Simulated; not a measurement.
# B4Cl8, a composed functional: a self-consistent calculation at fixed positions

Program: an electronic-structure code (development build), plane waves with its own PAW datasets. The cell is a known structure type with other elements put in, then strained and with its atoms displaced. It was generated, and needn't be a real material.

## Input

Lengths are in Å, energies in eV and positions fractional. Keys for the starting density, mixing and convergence are left out.

```yaml
crystal:
  lattice:
    - [7.1086, 0.061696, -0.016942]
    - [0.073437, 8.712449, -0.130361]
    - [-1.368035, -0.105807, 6.029789]
  atoms:
    - { symbol: B, position: [0.630436, 0.06367, 0.492072] }
    - { symbol: B, position: [0.87148, 0.561293, 0.00445] }
    - { symbol: B, position: [0.374884, 0.941966, 0.508396] }
    - { symbol: B, position: [0.132572, 0.434435, 0.981974] }
    - { symbol: Cl, position: [0.726441, 0.206808, 0.685114] }
    - { symbol: Cl, position: [0.768486, 0.708109, 0.817307] }
    - { symbol: Cl, position: [0.266617, 0.800341, 0.314601] }
    - { symbol: Cl, position: [0.218746, 0.295231, 0.171417] }
    - { symbol: Cl, position: [0.753203, 0.035296, 0.286038] }
    - { symbol: Cl, position: [0.751413, 0.53105, 0.234255] }
    - { symbol: Cl, position: [0.244932, 0.963539, 0.717212] }
    - { symbol: Cl, position: [0.254704, 0.462264, 0.791849] }
kpoints:
  mp_grid: { grid: [3, 2, 3], shift: [0.5, 0.5, 0.0] }
magnetization:
  spin_polarized: false
scf:
  occupations: { method: fermi_dirac }
  lower_state_search: "off"
hamiltonian:
  pseudopotentials: { kind: paw }
  xc: { exchange: { pbe: 0.26, rpbe: 0.74 }, correlation: pbe }
total_charge: 2
basis:
  ecutwfc: 420
```

## Result

- Free energy: -9289.9111 eV per cell, -774.1593 eV per atom (its zero depends on the PAW datasets)
- Energy extrapolated to zero smearing: -9289.7587 eV per cell
- Valence electrons: 66
- k-points at the start of the run: 9
- Spin: not polarised

Electrons near each atom are the smooth valence density's integral over a sphere (radii in Å: B 1.15, Cl 1.28). The spheres may overlap, only waves up to 11 Å⁻¹ are summed, and the values aren't ionic charges.

| Atom | Electrons |
|---|---|
| B 1 | 3.10 |
| B 2 | 2.74 |
| B 3 | 2.98 |
| B 4 | 3.28 |
| Cl 5 | 6.26 |
| Cl 6 | 6.19 |
| Cl 7 | 6.24 |
| Cl 8 | 6.27 |
| Cl 9 | 6.27 |
| Cl 10 | 6.14 |
| Cl 11 | 6.23 |
| Cl 12 | 6.34 |

Long-wave Fourier components of the smooth valence density, as its integral over the cell times exp(-iG·r), in electrons:

| h k l | d, Å | Re | Im |
|---|---|---|---|
| 0 1 0 | 8.708 | 0.28 | -0.42 |
| 1 0 0 | 6.928 | 0.47 | 0.06 |
| 0 0 1 | 6.024 | 0.11 | 0.18 |
| 1 1 0 | 5.448 | -5.97 | -0.27 |
| 1 -1 0 | 5.396 | -6.03 | -0.03 |
| 1 0 -1 | 5.151 | 4.49 | -0.81 |
| 0 1 -1 | 5.027 | -14.3 | -0.43 |
| 0 1 1 | 4.885 | -13.9 | -0.53 |
| 1 1 -1 | 4.500 | -8.22 | 0.70 |
| 1 -1 -1 | 4.370 | 8.77 | 0.68 |
| 0 2 0 | 4.354 | 6.34 | 0.97 |
| 1 0 1 | 4.114 | 7.65 | -1.75 |
| 1 -1 1 | 3.741 | 11.7 | 1.60 |
| 1 2 0 | 3.703 | 20.0 | 0.11 |

This state isn't known to be the ground state.
